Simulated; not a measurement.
# ReBr2, PBEsol: a self-consistent calculation at fixed positions

Program: an electronic-structure code (development build), plane waves with its own PAW datasets. The cell is a known structure type with other elements put in, at an estimated volume. It was generated, and needn't be a real material.

## Input

Lengths are in Å, energies in eV and positions fractional. Keys for the starting density, mixing and convergence are left out.

```yaml
crystal:
  lattice:
    - [1.071363, -3.567655, 0.0]
    - [0.0, 1.944688, -3.177138]
    - [6.475845, 0.0, 0.0]
  atoms:
    - { symbol: Re, position: [0.0, 0.0, 0.0] }
    - { symbol: Br, position: [0.5, 0.75, 0.75] }
    - { symbol: Br, position: [0.5, 0.25, 0.25] }
kpoints:
  mp_grid: { grid: [6, 6, 3], shift: [0.5, 0.0, 0.0] }
magnetization:
  spin_polarized: false
scf:
  occupations: { method: fermi_dirac }
  lower_state_search: "off"
hamiltonian:
  pseudopotentials: { kind: paw }
  xc: pbesol
basis:
  ecutwfc: 420
```

## Result

- Free energy: -16208.3879 eV per cell, -5402.7960 eV per atom (its zero depends on the PAW datasets)
- Energy extrapolated to zero smearing: -16208.3145 eV per cell
- Valence electrons: 29
- k-points at the start of the run: 33
- Spin: not polarised

Electrons near each atom are the smooth valence density's integral over a sphere (radii in Å: Re 1.40, Br 1.40). The spheres may overlap, only waves up to 11 Å⁻¹ are summed, and the values aren't ionic charges.

| Atom | Electrons |
|---|---|
| Re 1 | 13.45 |
| Br 2 | 6.13 |
| Br 3 | 6.13 |

Long-wave Fourier components of the smooth valence density, as its integral over the cell times exp(-iG·r), in electrons:

| h k l | d, Å | Re | Im |
|---|---|---|---|
| 0 0 1 | 6.108 | 12.8 | 0.00 |
| 0 1 0 | 3.177 | 8.74 | 0.00 |
| 1 0 1 | 3.177 | 8.74 | 0.00 |
| 1 -1 0 | 3.177 | 8.74 | 0.00 |
| 0 0 2 | 3.054 | 2.63 | 0.00 |
| 0 1 1 | 3.043 | 2.61 | 0.00 |
| 1 -1 1 | 3.043 | 2.61 | 0.00 |
| 1 0 0 | 3.043 | 2.61 | 0.00 |
| 0 1 -1 | 2.638 | 11.2 | 0.00 |
| 1 0 2 | 2.638 | 11.2 | 0.00 |
| 1 -1 -1 | 2.638 | 11.2 | 0.00 |
| 0 1 2 | 2.421 | 6.31 | 0.00 |
| 1 0 -1 | 2.421 | 6.31 | 0.00 |
| 1 -1 2 | 2.421 | 6.31 | 0.00 |

This state isn't known to be the ground state.
